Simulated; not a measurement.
# Sr3SO4F, a composed functional: a self-consistent calculation at fixed positions

Program: an electronic-structure code (development build), plane waves with its own PAW datasets. The cell is a known structure type with other elements put in, then strained and with its atoms displaced. It was generated, and needn't be a real material.

## Input

Lengths are in Å, energies in eV and positions fractional. Keys for the starting density, mixing and convergence are left out.

```yaml
crystal:
  lattice:
    - [5.237348, -0.066896, -0.00318]
    - [-0.231376, 5.095, -0.008584]
    - [-0.165522, -0.171743, 5.309409]
  atoms:
    - { symbol: Sr, position: [0.50754, 0.480189, 0.005187] }
    - { symbol: Sr, position: [0.998751, 0.498068, 0.511634] }
    - { symbol: Sr, position: [0.468304, 0.9927, 0.50042] }
    - { symbol: S, position: [0.48501, 0.454661, 0.510004] }
    - { symbol: O, position: [0.312811, 0.319908, 0.32496] }
    - { symbol: O, position: [0.670941, 0.689899, 0.310397] }
    - { symbol: O, position: [0.31962, 0.673833, 0.667958] }
    - { symbol: O, position: [0.661401, 0.324926, 0.685843] }
    - { symbol: F, position: [0.998712, 0.003396, 0.988777] }
kpoints:
  mp_grid: { grid: [4, 4, 4], shift: [0.5, 0.5, 0.0] }
magnetization:
  spin_polarized: false
scf:
  occupations: { method: methfessel_paxton, width: 0.0477 }
  lower_state_search: "off"
hamiltonian:
  pseudopotentials: { kind: paw }
  xc: { exchange: r2scan, correlation: pbesol }
basis:
  ecutwfc: 500
```

## Result

- Free energy: -14674.9449 eV per cell, -1630.5494 eV per atom (its zero depends on the PAW datasets)
- Energy extrapolated to zero smearing: -14674.9445 eV per cell
- Valence electrons: 67
- k-points at the start of the run: 32
- Spin: not polarised

Electrons near each atom are the smooth valence density's integral over a sphere (radii in Å: Sr 1.40, S 1.32, O 0.95, F 0.96). The spheres may overlap, only waves up to 11 Å⁻¹ are summed, and the values aren't ionic charges.

| Atom | Electrons |
|---|---|
| Sr 1 | 8.73 |
| Sr 2 | 8.71 |
| Sr 3 | 8.90 |
| S 4 | 9.14 |
| O 5 | 6.22 |
| O 6 | 5.88 |
| O 7 | 6.04 |
| O 8 | 6.19 |
| F 9 | 6.65 |

Long-wave Fourier components of the smooth valence density, as its integral over the cell times exp(-iG·r), in electrons:

| h k l | d, Å | Re | Im |
|---|---|---|---|
| 0 0 1 | 5.309 | -14.6 | 0.87 |
| 1 0 0 | 5.226 | -14.9 | -1.87 |
| 0 1 0 | 5.089 | -14.0 | -1.87 |
| 1 0 -1 | 3.788 | 7.13 | 2.27 |
| 1 -1 0 | 3.759 | 8.16 | -1.84 |
| 0 1 -1 | 3.739 | 6.55 | 0.27 |
| 1 0 1 | 3.664 | 7.80 | 3.24 |
| 0 1 1 | 3.612 | 7.98 | -0.69 |
| 1 1 0 | 3.542 | 6.80 | 0.50 |
| 1 -1 1 | 3.070 | 17.3 | -12.9 |
| 1 -1 -1 | 3.066 | 15.1 | 13.1 |
| 1 1 -1 | 3.012 | 17.0 | -13.5 |
| 1 1 1 | 2.885 | 14.5 | 13.5 |
| 0 0 2 | 2.655 | 8.55 | -0.73 |

This state isn't known to be the ground state.
